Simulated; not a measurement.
# Bi2PrBrO4, PBE: a self-consistent calculation at fixed positions

Program: an electronic-structure code (development build), plane waves with its own PAW datasets. The cell matches entry 1526509 of the Crystallography Open Database, at 1.028 times its volume per atom.

## Input

Lengths are in Å, energies in eV and positions fractional. Keys for the starting density, mixing and convergence are left out.

```yaml
crystal:
  lattice:
    - [3.974051, 0.0, 0.0]
    - [0.0, 3.974051, 0.0]
    - [0.0, 0.0, 9.31669]
  atoms:
    - { symbol: Bi, position: [0.5, 0.5, 0.7234] }
    - { symbol: Bi, position: [0.5, 0.5, 0.2766] }
    - { symbol: Pr, position: [0.0, 0.0, 0.0] }
    - { symbol: Br, position: [0.0, 0.0, 0.5] }
    - { symbol: O, position: [0.5, 0.0, 0.84] }
    - { symbol: O, position: [0.0, 0.5, 0.84] }
    - { symbol: O, position: [0.5, 0.0, 0.16] }
    - { symbol: O, position: [0.0, 0.5, 0.16] }
kpoints:
  mp_grid: { grid: [5, 5, 2], shift: [0.0, 0.0, 0.0] }
magnetization:
  spin_polarized: false
scf:
  occupations: { method: fermi_dirac }
  lower_state_search: "off"
hamiltonian:
  pseudopotentials: { kind: paw }
  xc: pbe
basis:
  ecutwfc: 420
```

## Result

- Free energy: -36785.4859 eV per cell, -4598.1857 eV per atom (its zero depends on the PAW datasets)
- Energy extrapolated to zero smearing: -36785.2385 eV per cell
- Valence electrons: 74
- k-points at the start of the run: 12
- Spin: not polarised

Electrons near each atom are the smooth valence density's integral over a sphere (radii in Å: Bi 1.40, Pr 1.40, Br 1.40, O 0.95). The spheres may overlap, only waves up to 11 Å⁻¹ are summed, and the values aren't ionic charges.

| Atom | Electrons |
|---|---|
| Bi 1 | 12.68 |
| Bi 2 | 12.68 |
| Pr 3 | 10.38 |
| Br 4 | 6.05 |
| O 5 | 5.66 |
| O 6 | 5.66 |
| O 7 | 5.66 |
| O 8 | 5.66 |

Long-wave Fourier components of the smooth valence density, as its integral over the cell times exp(-iG·r), in electrons:

| h k l | d, Å | Re | Im |
|---|---|---|---|
| 0 0 1 | 9.317 | 13.2 | 0.00 |
| 0 0 2 | 4.658 | -16.3 | 0.00 |
| 0 1 0 | 3.974 | -7.77 | 0.00 |
| 1 0 0 | 3.974 | -7.77 | 0.00 |
| 0 1 1 | 3.655 | 6.47 | 0.00 |
| 0 1 -1 | 3.655 | 6.47 | 0.00 |
| 1 0 1 | 3.655 | 6.47 | 0.00 |
| 1 0 -1 | 3.655 | 6.47 | 0.00 |
| 0 0 3 | 3.106 | -7.71 | 0.00 |
| 0 1 2 | 3.023 | 23.5 | 0.00 |
| 0 1 -2 | 3.023 | 23.5 | 0.00 |
| 1 0 2 | 3.023 | 23.5 | 0.00 |
| 1 0 -2 | 3.023 | 23.5 | 0.00 |
| 1 1 0 | 2.810 | 4.89 | 0.00 |

This state isn't known to be the ground state.
